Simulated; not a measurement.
# S8Ga2K2Nd4, PBE: a self-consistent calculation at fixed positions

Program: an electronic-structure code (development build), plane waves with its own PAW datasets. The cell is a known structure type with other elements put in, then strained and with its atoms displaced. It was generated, and needn't be a real material.

## Input

Lengths are in Å, energies in eV and positions fractional. Keys for the starting density, mixing and convergence are left out.

```yaml
crystal:
  lattice:
    - [4.012991, -0.008046, -0.011925]
    - [2.020123, -6.796706, 0.078796]
    - [0.040929, 0.171766, -13.755509]
  atoms:
    - { symbol: S, position: [0.435783, 0.132861, 0.756296] }
    - { symbol: S, position: [0.554802, 0.864046, 0.250083] }
    - { symbol: S, position: [0.979964, 0.012227, 0.996607] }
    - { symbol: S, position: [0.012528, 0.993334, 0.499059] }
    - { symbol: S, position: [0.283429, 0.466806, 0.387762] }
    - { symbol: S, position: [0.751161, 0.518077, 0.889386] }
    - { symbol: S, position: [0.732508, 0.529034, 0.612196] }
    - { symbol: S, position: [0.2823, 0.453716, 0.114195] }
    - { symbol: Ga, position: [0.864169, 0.31468, 0.747731] }
    - { symbol: Ga, position: [0.172457, 0.677492, 0.248783] }
    - { symbol: K, position: [0.106497, 0.77613, 0.753273] }
    - { symbol: K, position: [0.882815, 0.228319, 0.252411] }
    - { symbol: Nd, position: [0.378357, 0.265275, 0.934689] }
    - { symbol: Nd, position: [0.643257, 0.737385, 0.432058] }
    - { symbol: Nd, position: [0.643203, 0.727013, 0.060123] }
    - { symbol: Nd, position: [0.364293, 0.275449, 0.558748] }
kpoints:
  mp_grid: { grid: [5, 3, 2], shift: [0.5, 0.5, 0.5] }
magnetization:
  spin_polarized: false
scf:
  occupations: { method: fermi_dirac }
  lower_state_search: "off"
hamiltonian:
  pseudopotentials: { kind: paw }
  xc: pbe
basis:
  ecutwfc: 420
```

## Result

- Free energy: -47198.3936 eV per cell, -2949.8996 eV per atom (its zero depends on the PAW datasets)
- Energy extrapolated to zero smearing: -47197.1910 eV per cell
- Valence electrons: 148
- k-points at the start of the run: 15
- Spin: not polarised

Electrons near each atom are the smooth valence density's integral over a sphere (radii in Å: S 1.32, Ga 1.40, K 1.40, Nd 1.40). The spheres may overlap, only waves up to 11 Å⁻¹ are summed, and the values aren't ionic charges.

| Atom | Electrons |
|---|---|
| S 1 | 5.50 |
| S 2 | 5.49 |
| S 3 | 5.36 |
| S 4 | 5.36 |
| S 5 | 5.47 |
| S 6 | 5.49 |
| S 7 | 5.45 |
| S 8 | 5.43 |
| Ga 9 | 12.27 |
| Ga 10 | 12.25 |
| K 11 | 7.86 |
| K 12 | 7.87 |
| Nd 13 | 11.70 |
| Nd 14 | 11.65 |
| Nd 15 | 11.59 |
| Nd 16 | 11.62 |

Long-wave Fourier components of the smooth valence density, as its integral over the cell times exp(-iG·r), in electrons:

| h k l | d, Å | Re | Im |
|---|---|---|---|
| 0 0 1 | 13.752 | 0.23 | -0.33 |
| 0 0 2 | 6.876 | -2.76 | 2.20 |
| 0 1 0 | 6.791 | -16.1 | -1.40 |
| 0 1 -1 | 6.150 | -28.3 | -1.33 |
| 0 1 1 | 6.030 | 28.5 | 0.13 |
| 0 1 -2 | 4.893 | 4.09 | -1.86 |
| 0 1 2 | 4.772 | 3.91 | 1.01 |
| 0 0 3 | 4.584 | -0.18 | 0.15 |
| 1 1 0 | 3.853 | -3.23 | 0.30 |
| 0 1 -3 | 3.844 | -17.4 | 2.02 |
| 1 0 0 | 3.844 | -2.76 | 0.13 |
| 0 1 3 | 3.756 | 16.1 | 0.07 |
| 1 0 1 | 3.715 | -6.03 | 3.80 |
| 1 1 -1 | 3.711 | -5.93 | 1.60 |

This state isn't known to be the ground state.
